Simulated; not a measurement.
# Cl2Cd6S6, a composed functional: a self-consistent calculation at fixed positions

Program: an electronic-structure code (development build), plane waves with its own PAW datasets. The cell is a known structure type with other elements put in, at an estimated volume. It was generated, and needn't be a real material.

## Input

Lengths are in Å, energies in eV and positions fractional. Keys for the starting density, mixing and convergence are left out.

```yaml
crystal:
  lattice:
    - [6.891948, 0.0, 0.0]
    - [-0.532343, 6.871356, 0.0]
    - [-0.532343, -0.57518, 6.847245]
  atoms:
    - { symbol: Cl, position: [0.18894, 0.18894, 0.18894] }
    - { symbol: Cl, position: [0.81106, 0.81106, 0.81106] }
    - { symbol: Cd, position: [0.22024, 0.40792, 0.54803] }
    - { symbol: Cd, position: [0.54803, 0.22024, 0.40792] }
    - { symbol: Cd, position: [0.40792, 0.54803, 0.22024] }
    - { symbol: Cd, position: [0.77976, 0.59208, 0.45197] }
    - { symbol: Cd, position: [0.45197, 0.77976, 0.59208] }
    - { symbol: Cd, position: [0.59208, 0.45197, 0.77976] }
    - { symbol: S, position: [0.37551, 0.13347, 0.7199] }
    - { symbol: S, position: [0.7199, 0.37551, 0.13347] }
    - { symbol: S, position: [0.13347, 0.7199, 0.37551] }
    - { symbol: S, position: [0.62449, 0.86653, 0.2801] }
    - { symbol: S, position: [0.2801, 0.62449, 0.86653] }
    - { symbol: S, position: [0.86653, 0.2801, 0.62449] }
kpoints:
  mp_grid: { grid: [3, 3, 3], shift: [0.5, 0.5, 0.5] }
magnetization:
  spin_polarized: false
scf:
  occupations: { method: fermi_dirac, width: 0.0112 }
  lower_state_search: "off"
hamiltonian:
  pseudopotentials: { kind: paw }
  xc: { exchange: r2scan, correlation: pbe }
basis:
  ecutwfc: 500
```

## Result

- Free energy: -57213.1565 eV per cell, -4086.6540 eV per atom (its zero depends on the PAW datasets)
- Energy extrapolated to zero smearing: -57213.1495 eV per cell
- Valence electrons: 170
- k-points at the start of the run: 6
- Spin: not polarised

Electrons near each atom are the smooth valence density's integral over a sphere (radii in Å: Cl 1.28, Cd 1.40, S 1.32). The spheres may overlap, only waves up to 11 Å⁻¹ are summed, and the values aren't ionic charges.

| Atom | Electrons |
|---|---|
| Cl 1 | 6.18 |
| Cl 2 | 6.18 |
| Cd 3 | 18.82 |
| Cd 4 | 18.82 |
| Cd 5 | 18.82 |
| Cd 6 | 18.82 |
| Cd 7 | 18.82 |
| Cd 8 | 18.82 |
| S 9 | 5.29 |
| S 10 | 5.29 |
| S 11 | 5.29 |
| S 12 | 5.29 |
| S 13 | 5.29 |
| S 14 | 5.29 |

Long-wave Fourier components of the smooth valence density, as its integral over the cell times exp(-iG·r), in electrons:

| h k l | d, Å | Re | Im |
|---|---|---|---|
| 0 0 1 | 6.847 | -56.1 | 0.00 |
| 0 1 0 | 6.847 | -56.1 | 0.00 |
| 1 0 0 | 6.847 | -56.1 | 0.00 |
| 0 1 -1 | 5.058 | 17.4 | 0.00 |
| 1 0 -1 | 5.058 | 17.4 | 0.00 |
| 1 -1 0 | 5.058 | 17.4 | 0.00 |
| 0 1 1 | 4.651 | 8.76 | 0.00 |
| 1 0 1 | 4.651 | 8.76 | 0.00 |
| 1 1 0 | 4.651 | 8.76 | 0.00 |
| 1 1 -1 | 4.068 | 10.0 | 0.00 |
| 1 -1 1 | 4.068 | 10.0 | 0.00 |
| 1 -1 -1 | 4.068 | 10.0 | 0.00 |
| 1 1 1 | 3.659 | 34.6 | 0.00 |
| 0 0 2 | 3.424 | -4.01 | 0.00 |

This state isn't known to be the ground state.
